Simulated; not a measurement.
# LuZn3, r2SCANh: a self-consistent calculation at fixed positions

Program: an electronic-structure code (development build), plane waves with its own PAW datasets. The cell is a known structure type with other elements put in, then strained and with its atoms displaced. It was generated, and needn't be a real material.

## Input

Lengths are in Å, energies in eV and positions fractional. Keys for the starting density, mixing and convergence are left out.

```yaml
crystal:
  lattice:
    - [3.883353, 0.007074, 0.01638]
    - [0.007074, 3.877932, -0.017747]
    - [0.01638, -0.017747, 3.886844]
  atoms:
    - { symbol: Lu, position: [0.008049, 0.987172, 0.011281] }
    - { symbol: Zn, position: [0.001855, 0.520668, 0.497552] }
    - { symbol: Zn, position: [0.504394, 0.995516, 0.490678] }
    - { symbol: Zn, position: [0.513605, 0.500926, 0.003076] }
kpoints:
  mp_grid: { grid: [3, 3, 3], shift: [0, 0, 0] }
magnetization:
  spin_polarized: false
scf:
  occupations: { method: methfessel_paxton, width: 0.1229 }
hamiltonian:
  pseudopotentials: { kind: paw }
  xc: r2scanh
basis:
  ecutwfc: 500
```

## Result

The hybrid ran on the mesh above. Its free energy and density were then corrected to a 5×5×5 mesh, by adding the change that an r2SCAN run showed between the two meshes.

- Free energy: -24716.9065 eV per cell, -6179.2266 eV per atom (its zero depends on the PAW datasets)
- Valence electrons: 61
- k-points at the start of the run: 14
- Spin: not polarised

Electrons near each atom are the smooth valence density's integral over a sphere (radii in Å: Lu 1.40, Zn 1.40). The spheres may overlap, only waves up to 11 Å⁻¹ are summed, and the values aren't ionic charges.

| Atom | Electrons |
|---|---|
| Lu 1 | 23.28 |
| Zn 2 | 11.65 |
| Zn 3 | 11.64 |
| Zn 4 | 11.63 |

Long-wave Fourier components of the smooth valence density, as its integral over the cell times exp(-iG·r), in electrons:

| h k l | d, Å | Re | Im |
|---|---|---|---|
| 0 0 1 | 3.887 | 10.0 | -2.30 |
| 1 0 0 | 3.883 | 10.1 | -0.02 |
| 0 1 0 | 3.878 | 10.1 | 3.16 |
| 1 0 1 | 2.759 | 8.13 | -0.90 |
| 0 1 -1 | 2.758 | 7.97 | 1.43 |
| 1 1 0 | 2.749 | 8.24 | 0.89 |
| 1 -1 0 | 2.739 | 8.10 | -3.27 |
| 1 0 -1 | 2.736 | 8.18 | 0.39 |
| 0 1 1 | 2.733 | 8.16 | -1.26 |
| 1 -1 1 | 2.252 | 34.6 | -2.53 |
| 1 1 -1 | 2.245 | 34.7 | -0.61 |
| 1 1 1 | 2.244 | 34.7 | -1.81 |
| 1 -1 -1 | 2.226 | 34.5 | -1.33 |
| 0 0 2 | 1.943 | 30.7 | -1.06 |

This state isn't known to be the ground state.
